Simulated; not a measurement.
# YPd2Si2, PBE: a self-consistent calculation at fixed positions

Program: an electronic-structure code (development build), plane waves with its own PAW datasets. The cell matches entry 1539347 of the Crystallography Open Database, at 1.027 times its volume per atom.

## Input

Lengths are in Å, energies in eV and positions fractional. Keys for the starting density, mixing and convergence are left out.

```yaml
crystal:
  lattice:
    - [0.0, 4.162139, 0.0]
    - [4.162139, 0.0, 0.0]
    - [2.08107, 2.08107, -4.965306]
  atoms:
    - { symbol: "Y", position: [0.0, 0.0, 0.0] }
    - { symbol: Pd, position: [0.75, 0.25, 0.5] }
    - { symbol: Pd, position: [0.25, 0.75, 0.5] }
    - { symbol: Si, position: [0.375, 0.375, 0.25] }
    - { symbol: Si, position: [0.625, 0.625, 0.75] }
kpoints:
  mp_grid: { grid: [5, 5, 4], shift: [0.0, 0.0, 0.5] }
magnetization:
  spin_polarized: false
scf:
  occupations: { method: fermi_dirac }
  lower_state_search: "off"
hamiltonian:
  pseudopotentials: { kind: paw }
  xc: pbe
basis:
  ecutwfc: 420
```

## Result

- Free energy: -19070.6628 eV per cell, -3814.1326 eV per atom (its zero depends on the PAW datasets)
- Energy extrapolated to zero smearing: -19070.6245 eV per cell
- Valence electrons: 55
- k-points at the start of the run: 30
- Spin: not polarised

Electrons near each atom are the smooth valence density's integral over a sphere (radii in Å: Y 1.40, Pd 1.40, Si 1.40). The spheres may overlap, only waves up to 11 Å⁻¹ are summed, and the values aren't ionic charges.

| Atom | Electrons |
|---|---|
| Y 1 | 8.80 |
| Pd 2 | 17.61 |
| Pd 3 | 17.61 |
| Si 4 | 3.69 |
| Si 5 | 3.69 |

Long-wave Fourier components of the smooth valence density, as its integral over the cell times exp(-iG·r), in electrons:

| h k l | d, Å | Re | Im |
|---|---|---|---|
| 0 0 1 | 4.965 | -22.4 | 0.00 |
| 1 0 0 | 3.839 | 4.04 | 0.00 |
| 0 1 0 | 3.839 | 4.04 | 0.00 |
| 0 1 1 | 3.839 | 4.04 | 0.00 |
| 1 0 1 | 3.839 | 4.04 | 0.00 |
| 1 -1 0 | 2.943 | -15.9 | 0.00 |
| 1 1 1 | 2.943 | -15.9 | 0.00 |
| 0 1 2 | 2.591 | 5.19 | 0.00 |
| 1 0 2 | 2.591 | 5.19 | 0.00 |
| 0 1 -1 | 2.591 | 5.19 | 0.00 |
| 1 0 -1 | 2.591 | 5.19 | 0.00 |
| 1 -1 1 | 2.532 | 24.1 | 0.00 |
| 1 -1 -1 | 2.532 | 24.1 | 0.00 |
| 1 1 2 | 2.532 | 24.1 | 0.00 |

This state isn't known to be the ground state.
